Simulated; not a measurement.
# BrPrO4Bi2, PBE +U: a self-consistent calculation at fixed positions

Program: an electronic-structure code (development build), plane waves with its own PAW datasets. The cell is a known structure type with other elements put in, at an estimated volume. It was generated, and needn't be a real material.

## Input

Lengths are in Å, energies in eV and positions fractional. Keys for the starting density, mixing and convergence are left out.

```yaml
crystal:
  lattice:
    - [3.906051, 0.0, 0.0]
    - [0.0, 3.906051, 0.0]
    - [0.0, 0.0, 9.233954]
  atoms:
    - { symbol: Br, position: [0.0, 0.0, 0.5] }
    - { symbol: Pr, position: [0.0, 0.0, 0.0], spin: 2.0 }
    - { symbol: O, position: [0.5, 0.0, 0.85] }
    - { symbol: O, position: [0.0, 0.5, 0.85] }
    - { symbol: O, position: [0.5, 0.0, 0.15] }
    - { symbol: O, position: [0.0, 0.5, 0.15] }
    - { symbol: Bi, position: [0.5, 0.5, 0.728] }
    - { symbol: Bi, position: [0.5, 0.5, 0.272] }
kpoints:
  mp_grid: { grid: [5, 5, 2], shift: [0.0, 0.0, 0.5] }
magnetization:
  spin_polarized: true
scf:
  occupations: { method: gaussian, width: 0.0239 }
hamiltonian:
  pseudopotentials: { kind: paw }
  xc: pbe
  hubbard:
    sites: [{ species: Pr, l: f, u_eff: 6.87 }]
    projectors: all-electron-ortho-atomic
basis:
  ecutwfc: 420
```

## Result

- Free energy: -36784.6872 eV per cell, -4598.0859 eV per atom (its zero depends on the PAW datasets)
- Energy extrapolated to zero smearing: -36784.6872 eV per cell
- Valence electrons: 74
- k-points at the start of the run: 25 (the crystal's symmetry wasn't imposed)
- Spin: collinear
- Total spin moment of the cell: about 2.0 μB

Electrons near each atom are the smooth valence density's integral over a sphere (radii in Å: Br 1.40, Pr 1.40, O 0.95, Bi 1.40). The spheres may overlap, only waves up to 11 Å⁻¹ are summed, and the values aren't ionic charges. The spin moments are the program's own, from other spheres that don't overlap.

| Atom | Electrons | Spin moment, μB |
|---|---|---|
| Br 1 | 6.07 | 0.00 |
| Pr 2 | 10.53 | 1.89 |
| O 3 | 5.71 | -0.01 |
| O 4 | 5.71 | -0.01 |
| O 5 | 5.71 | -0.01 |
| O 6 | 5.71 | -0.01 |
| Bi 7 | 12.70 | 0.00 |
| Bi 8 | 12.70 | 0.00 |

Eigenvalues of the Hubbard occupation matrices (spin up; spin down):

- Pr 2 4f: 0.01 0.01 0.01 0.01 0.04 0.99 0.99; 0.01 0.01 0.01 0.01 0.01 0.01 0.04

Long-wave Fourier components of the smooth valence density, as its integral over the cell times exp(-iG·r), in electrons:

| h k l | d, Å | Re | Im |
|---|---|---|---|
| 0 0 1 | 9.234 | 15.2 | 0.00 |
| 0 0 2 | 4.617 | -14.1 | 0.00 |
| 0 1 0 | 3.906 | -7.69 | 0.00 |
| 1 0 0 | 3.906 | -7.69 | 0.00 |
| 0 1 1 | 3.597 | 5.92 | 0.00 |
| 0 1 -1 | 3.597 | 5.92 | 0.00 |
| 1 0 1 | 3.597 | 5.92 | 0.00 |
| 1 0 -1 | 3.597 | 5.92 | 0.00 |
| 0 0 3 | 3.078 | -8.18 | 0.00 |
| 0 1 2 | 2.982 | 23.4 | 0.00 |
| 0 1 -2 | 2.982 | 23.4 | 0.00 |
| 1 0 2 | 2.982 | 23.4 | 0.00 |
| 1 0 -2 | 2.982 | 23.4 | 0.00 |
| 1 1 0 | 2.762 | 4.54 | 0.00 |

This state isn't known to be the ground state. An open f shell has many self-consistent states, and a run often ends in a higher one.
